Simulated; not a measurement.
# Ta2Fe2Se3O16, PBEsol: a self-consistent calculation at fixed positions

Program: an electronic-structure code (development build), plane waves with its own PAW datasets. The cell is a crystal's, with a point defect. It was generated, and needn't be a real material.

## Input

Lengths are in Å, energies in eV and positions fractional. Keys for the starting density, mixing and convergence are left out.

```yaml
crystal:
  lattice:
    - [3.817863, 2.673131, 7.020216]
    - [4.084432, -2.715373, 0.037011]
    - [4.282305, 2.653385, -6.93418]
  atoms:
    - { symbol: Ta, position: [0.246089, 0.012966, 0.743226] }
    - { symbol: Ta, position: [0.752032, 0.994998, 0.249272] }
    - { symbol: Fe, position: [0.007051, 0.015563, 0.001047] }
    - { symbol: Fe, position: [0.499675, 0.010522, 0.494879] }
    - { symbol: Se, position: [0.290665, 0.361762, 0.068931] }
    - { symbol: Se, position: [0.21106, 0.644906, 0.434346] }
    - { symbol: Se, position: [0.704778, 0.623994, 0.933947] }
    - { symbol: O, position: [0.144367, 0.237046, 0.111105] }
    - { symbol: O, position: [0.641516, 0.215882, 0.596409] }
    - { symbol: O, position: [0.353786, 0.761038, 0.399444] }
    - { symbol: O, position: [0.869807, 0.752974, 0.914506] }
    - { symbol: O, position: [0.359375, 0.269559, 0.9329] }
    - { symbol: O, position: [0.862884, 0.284687, 0.437679] }
    - { symbol: O, position: [0.156258, 0.704394, 0.572522] }
    - { symbol: O, position: [0.639212, 0.717914, 0.073905] }
    - { symbol: O, position: [0.474358, 0.218731, 0.257109] }
    - { symbol: O, position: [0.967928, 0.23333, 0.765165] }
    - { symbol: O, position: [0.281385, 0.275312, 0.487904] }
    - { symbol: O, position: [0.774787, 0.281024, 0.976539] }
    - { symbol: O, position: [0.039284, 0.763828, 0.242022] }
    - { symbol: O, position: [0.529166, 0.769175, 0.731387] }
    - { symbol: O, position: [0.218686, 0.722356, 0.019081] }
    - { symbol: O, position: [0.721814, 0.727309, 0.522757] }
kpoints:
  mp_grid: { grid: [3, 4, 3], shift: [0.5, 0.0, 0.5] }
magnetization:
  spin_polarized: false
scf:
  occupations: { method: gaussian, width: 0.0246 }
  lower_state_search: "off"
hamiltonian:
  pseudopotentials: { kind: paw }
  xc: pbesol
basis:
  ecutwfc: 420
```

## Result

- Free energy: -53721.5772 eV per cell, -2335.7207 eV per atom (its zero depends on the PAW datasets)
- Energy extrapolated to zero smearing: -53721.5716 eV per cell
- Valence electrons: 202
- k-points at the start of the run: 19
- Spin: not polarised

Electrons near each atom are the smooth valence density's integral over a sphere (radii in Å: Ta 1.40, Fe 1.40, Se 1.40, O 0.95). The spheres may overlap, only waves up to 11 Å⁻¹ are summed, and the values aren't ionic charges.

| Atom | Electrons |
|---|---|
| Ta 1 | 10.56 |
| Ta 2 | 10.48 |
| Fe 3 | 16.34 |
| Fe 4 | 16.43 |
| Se 5 | 18.73 |
| Se 6 | 19.60 |
| Se 7 | 18.45 |
| O 8 | 5.87 |
| O 9 | 5.33 |
| O 10 | 5.97 |
| O 11 | 5.71 |
| O 12 | 5.84 |
| O 13 | 5.24 |
| O 14 | 6.03 |
| O 15 | 5.81 |
| O 16 | 5.79 |
| O 17 | 5.36 |
| O 18 | 5.79 |
| O 19 | 5.89 |
| O 20 | 5.82 |
| O 21 | 5.74 |
| O 22 | 5.80 |
| O 23 | 5.32 |

Long-wave Fourier components of the smooth valence density, as its integral over the cell times exp(-iG·r), in electrons:

| h k l | d, Å | Re | Im |
|---|---|---|---|
| 0 0 1 | 7.553 | 12.3 | -6.81 |
| 1 0 0 | 7.480 | -3.93 | -15.6 |
| 1 0 -1 | 6.979 | 29.2 | 13.8 |
| 0 1 1 | 4.627 | -11.5 | -8.02 |
| 1 1 0 | 4.564 | -7.25 | 8.50 |
| 0 1 0 | 4.513 | 16.3 | 6.64 |
| 1 0 1 | 4.460 | 15.7 | 10.3 |
| 1 0 -2 | 4.144 | 7.32 | -9.94 |
| 2 0 -1 | 4.107 | -9.67 | -0.64 |
| 1 1 1 | 4.066 | 37.1 | -14.1 |
| 1 -1 -1 | 3.816 | 51.4 | -10.3 |
| 0 0 2 | 3.777 | 52.0 | 6.65 |
| 1 1 -1 | 3.764 | -29.8 | -9.44 |
| 2 0 0 | 3.740 | -29.9 | -7.79 |

This state isn't known to be the ground state.
